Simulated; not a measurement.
# Cr4Na4S8, PBE: a self-consistent calculation at fixed positions

Program: an electronic-structure code (development build), plane waves with its own PAW datasets. The cell is disordered. It was generated, and needn't be a real material.

## Input

Lengths are in Å, energies in eV and positions fractional. Keys for the starting density, mixing and convergence are left out.

```yaml
crystal:
  lattice:
    - [7.185535, 0.317794, -0.339026]
    - [-0.028604, 5.26074, 0.513689]
    - [-0.492704, 0.416843, 7.660959]
  atoms:
    - { symbol: Cr, position: [0.013995, 0.07268, 0.300438] }
    - { symbol: Cr, position: [0.761067, 0.387437, 0.059082] }
    - { symbol: Cr, position: [0.814549, 0.883929, 0.041089] }
    - { symbol: Cr, position: [0.266737, 0.743403, 0.989657] }
    - { symbol: Na, position: [0.720864, 0.225326, 0.71275] }
    - { symbol: Na, position: [0.108088, 0.257803, 0.943253] }
    - { symbol: Na, position: [0.535466, 0.247084, 0.332997] }
    - { symbol: Na, position: [0.112849, 0.6866, 0.61071] }
    - { symbol: S, position: [0.053051, 0.190116, 0.602995] }
    - { symbol: S, position: [0.487556, 0.690152, 0.632066] }
    - { symbol: S, position: [0.355221, 0.291314, 0.610286] }
    - { symbol: S, position: [0.189811, 0.464762, 0.325002] }
    - { symbol: S, position: [0.791141, 0.711845, 0.753551] }
    - { symbol: S, position: [0.449338, 0.399467, 0.882127] }
    - { symbol: S, position: [0.379133, 0.798539, 0.334547] }
    - { symbol: S, position: [0.857052, 0.500621, 0.381258] }
kpoints:
  mp_grid: { grid: [3, 4, 3], shift: [0.0, 0.5, 0.5] }
magnetization:
  spin_polarized: false
scf:
  occupations: { method: fermi_dirac }
  lower_state_search: "off"
hamiltonian:
  pseudopotentials: { kind: paw }
  xc: pbe
basis:
  ecutwfc: 420
```

## Result

- Free energy: -26662.2970 eV per cell, -1666.3936 eV per atom (its zero depends on the PAW datasets)
- Energy extrapolated to zero smearing: -26661.9332 eV per cell
- Valence electrons: 140
- k-points at the start of the run: 18
- Spin: not polarised

Electrons near each atom are the smooth valence density's integral over a sphere (radii in Å: Cr 1.40, Na 1.40, S 1.32). The spheres may overlap, only waves up to 11 Å⁻¹ are summed, and the values aren't ionic charges.

| Atom | Electrons |
|---|---|
| Cr 1 | 13.08 |
| Cr 2 | 13.12 |
| Cr 3 | 12.99 |
| Cr 4 | 12.82 |
| Na 5 | 8.55 |
| Na 6 | 8.50 |
| Na 7 | 8.44 |
| Na 8 | 8.57 |
| S 9 | 5.44 |
| S 10 | 5.44 |
| S 11 | 5.50 |
| S 12 | 5.41 |
| S 13 | 5.33 |
| S 14 | 5.45 |
| S 15 | 5.34 |
| S 16 | 5.25 |

Long-wave Fourier components of the smooth valence density, as the integral over the cell of the density times exp(-iG·r), in electrons:

| h k l | d, Å | Re | Im |
|---|---|---|---|
| 0 0 1 | 7.549 | 12.2 | -3.99 |
| 1 0 0 | 7.149 | 15.1 | 3.12 |
| 1 0 -1 | 5.517 | 1.33 | 18.0 |
| 0 1 0 | 5.218 | -5.45 | -8.72 |
| 1 0 1 | 4.916 | 5.12 | 4.57 |
| 0 1 1 | 4.644 | -4.74 | -2.03 |
| 1 1 0 | 4.322 | 24.8 | 1.94 |
| 1 -1 0 | 4.116 | -1.91 | 2.35 |
| 0 1 -1 | 4.010 | 5.43 | 14.4 |
| 1 -1 -1 | 3.940 | 3.11 | 7.99 |
| 1 1 1 | 3.851 | -0.18 | -8.88 |
| 0 0 2 | 3.775 | 10.3 | -1.53 |
| 1 1 -1 | 3.658 | 11.2 | 0.12 |
| 2 0 0 | 3.574 | -13.0 | -0.56 |

This state isn't known to be the ground state. Spin polarisation was switched off, and a magnetic state may lie much lower.
